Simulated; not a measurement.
# Pd2YbSi2, PBE +U: a self-consistent calculation at fixed positions

Program: an electronic-structure code (development build), plane waves with its own PAW datasets. The cell matches entry 1539165 of the Crystallography Open Database, at 0.996 times its volume per atom.

## Input

Lengths are in Å, energies in eV and positions fractional. Keys for the starting density, mixing and convergence are left out.

```yaml
crystal:
  lattice:
    - [-2.04213399, 2.04213399, 4.92009495]
    - [2.04213399, -2.04213399, 4.92009495]
    - [2.04213399, 2.04213399, -4.92009495]
  atoms:
    - { symbol: Pd, position: [0.75, 0.25, 0.5] }
    - { symbol: Pd, position: [0.25, 0.75, 0.5] }
    - { symbol: Yb, position: [0.0, 0.0, 0.0] }
    - { symbol: Si, position: [0.375, 0.375, 0.0] }
    - { symbol: Si, position: [0.625, 0.625, 0.0] }
kpoints:
  mp_grid: { grid: [5, 5, 6], shift: [0.0, 0.0, 0.0] }
magnetization:
  spin_polarized: true
scf:
  occupations: { method: fermi_dirac }
hamiltonian:
  pseudopotentials: { kind: paw }
  xc: pbe
  hubbard:
    projectors: all-electron-ortho-atomic
    sites: [{ species: Yb, l: f, u_eff: 3.53 }]
basis:
  ecutwfc: 420
```

## Result

- Free energy: -29015.8860 eV per cell, -5803.1772 eV per atom (its zero depends on the PAW datasets)
- Energy extrapolated to zero smearing: -29015.8332 eV per cell
- Valence electrons: 68
- k-points at the start of the run: 48
- Spin: collinear, with every site's spin moment under 0.01 μB

Electrons near each atom are the smooth valence density's integral over a sphere (radii in Å: Pd 1.40, Yb 1.40, Si 1.40). The spheres may overlap, only waves up to 11 Å⁻¹ are summed, and the values aren't ionic charges.

| Atom | Electrons |
|---|---|
| Pd 1 | 17.71 |
| Pd 2 | 17.71 |
| Yb 3 | 22.13 |
| Si 4 | 3.83 |
| Si 5 | 3.83 |

Eigenvalues of the Hubbard occupation matrices (spin up; spin down):

- Yb 3 4f: 0.98 0.98 0.98 0.99 0.99 0.99 0.99; 0.98 0.98 0.98 0.99 0.99 0.99 0.99

Long-wave Fourier components of the smooth valence density, as its integral over the cell times exp(-iG·r), in electrons:

| h k l | d, Å | Re | Im |
|---|---|---|---|
| 1 1 -1 | 4.920 | -9.86 | 0.00 |
| 0 1 0 | 3.772 | 16.0 | 0.00 |
| 0 1 -1 | 3.772 | 16.0 | 0.00 |
| 1 0 0 | 3.772 | 16.0 | 0.00 |
| 1 0 -1 | 3.772 | 16.0 | 0.00 |
| 0 0 1 | 2.888 | -4.56 | 0.00 |
| 1 -1 0 | 2.888 | -4.57 | 0.00 |
| 1 2 -2 | 2.557 | 15.7 | 0.00 |
| 1 2 -1 | 2.557 | 15.7 | 0.00 |
| 2 1 -2 | 2.557 | 15.7 | 0.00 |
| 2 1 -1 | 2.557 | 15.7 | 0.00 |
| 0 2 -1 | 2.491 | 34.1 | 0.00 |
| 1 1 0 | 2.491 | 34.1 | 0.00 |
| 1 1 -2 | 2.491 | 34.1 | 0.00 |

This state isn't known to be the ground state.
